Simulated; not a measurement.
# In3Eu3Au3, r2SCAN +U: a self-consistent calculation at fixed positions

Program: an electronic-structure code (development build), plane waves with its own PAW datasets. The cell is a known structure type with other elements put in, at an estimated volume. It was generated, and needn't be a real material.

## Input

Lengths are in Å, energies in eV and positions fractional. Keys for the starting density, mixing and convergence are left out.

```yaml
crystal:
  lattice:
    - [3.99931556, 6.92701711, 0.0]
    - [-3.99931556, 6.92701711, 0.0]
    - [0.0, 0.0, 4.10903575]
  atoms:
    - { symbol: In, position: [0.245, 0.755, 0.0] }
    - { symbol: In, position: [0.755, 0.0, 0.0] }
    - { symbol: In, position: [0.0, 0.245, 0.0] }
    - { symbol: Eu, position: [0.585, 0.415, 0.5], spin: 7.0 }
    - { symbol: Eu, position: [0.415, 0.0, 0.5], spin: 7.0 }
    - { symbol: Eu, position: [0.0, 0.585, 0.5], spin: 7.0 }
    - { symbol: Au, position: [0.0, 0.0, 0.5] }
    - { symbol: Au, position: [0.3333, 0.3334, 0.0] }
    - { symbol: Au, position: [0.6667, 0.6666, 0.0] }
kpoints:
  mp_grid: { grid: [3, 3, 5], shift: [0.0, 0.0, 0.0] }
magnetization:
  spin_polarized: true
scf:
  occupations: { method: fermi_dirac, width: 0.0937 }
hamiltonian:
  pseudopotentials: { kind: paw }
  xc: r2scan
  hubbard:
    projectors: all-electron-ortho-atomic
    sites: [{ species: Eu, l: f, u_eff: 6.9 }]
basis:
  ecutwfc: 500
```

## Result

- Free energy: -82672.7553 eV per cell, -9185.8617 eV per atom (its zero depends on the PAW datasets)
- Energy extrapolated to zero smearing: -82672.6998 eV per cell
- Valence electrons: 147
- k-points at the start of the run: 12
- Spin: collinear
- Total spin moment of the cell: about 21.8 μB

Electrons near each atom are the smooth valence density's integral over a sphere (radii in Å: In 1.40, Eu 1.40, Au 1.40). The spheres may overlap, only waves up to 11 Å⁻¹ are summed, and the values aren't ionic charges. The spin moments are the program's own, from other spheres that don't overlap.

| Atom | Electrons | Spin moment, μB |
|---|---|---|
| In 1 | 11.47 | 0.00 |
| In 2 | 11.47 | 0.00 |
| In 3 | 11.47 | 0.00 |
| Eu 4 | 14.88 | 6.98 |
| Eu 5 | 14.88 | 6.98 |
| Eu 6 | 14.88 | 6.98 |
| Au 7 | 17.96 | 0.00 |
| Au 8 | 17.90 | 0.00 |
| Au 9 | 17.90 | 0.00 |

Long-wave Fourier components of the smooth valence density, as the integral over the cell of the density times exp(-iG·r), in electrons:

| h k l | d, Å | Re | Im |
|---|---|---|---|
| 0 1 0 | 6.927 | 1.48 | 0.00 |
| 1 0 0 | 6.927 | 1.50 | 0.00 |
| 1 1 0 | 6.927 | 1.50 | 0.00 |
| 0 0 1 | 4.109 | 6.52 | 0.00 |
| 1 2 0 | 3.999 | 19.4 | -4.68 |
| 1 -1 0 | 3.999 | 19.4 | -4.68 |
| 2 1 0 | 3.999 | 19.4 | 4.68 |
| 0 1 1 | 3.534 | -9.61 | 0.00 |
| 0 1 -1 | 3.534 | -9.61 | 0.00 |
| 1 0 1 | 3.534 | -9.60 | 0.00 |
| 1 0 -1 | 3.534 | -9.60 | 0.00 |
| 1 1 1 | 3.534 | -9.60 | 0.00 |
| 1 1 -1 | 3.534 | -9.60 | 0.00 |
| 0 2 0 | 3.463 | 13.1 | 0.00 |

This state isn't known to be the ground state.
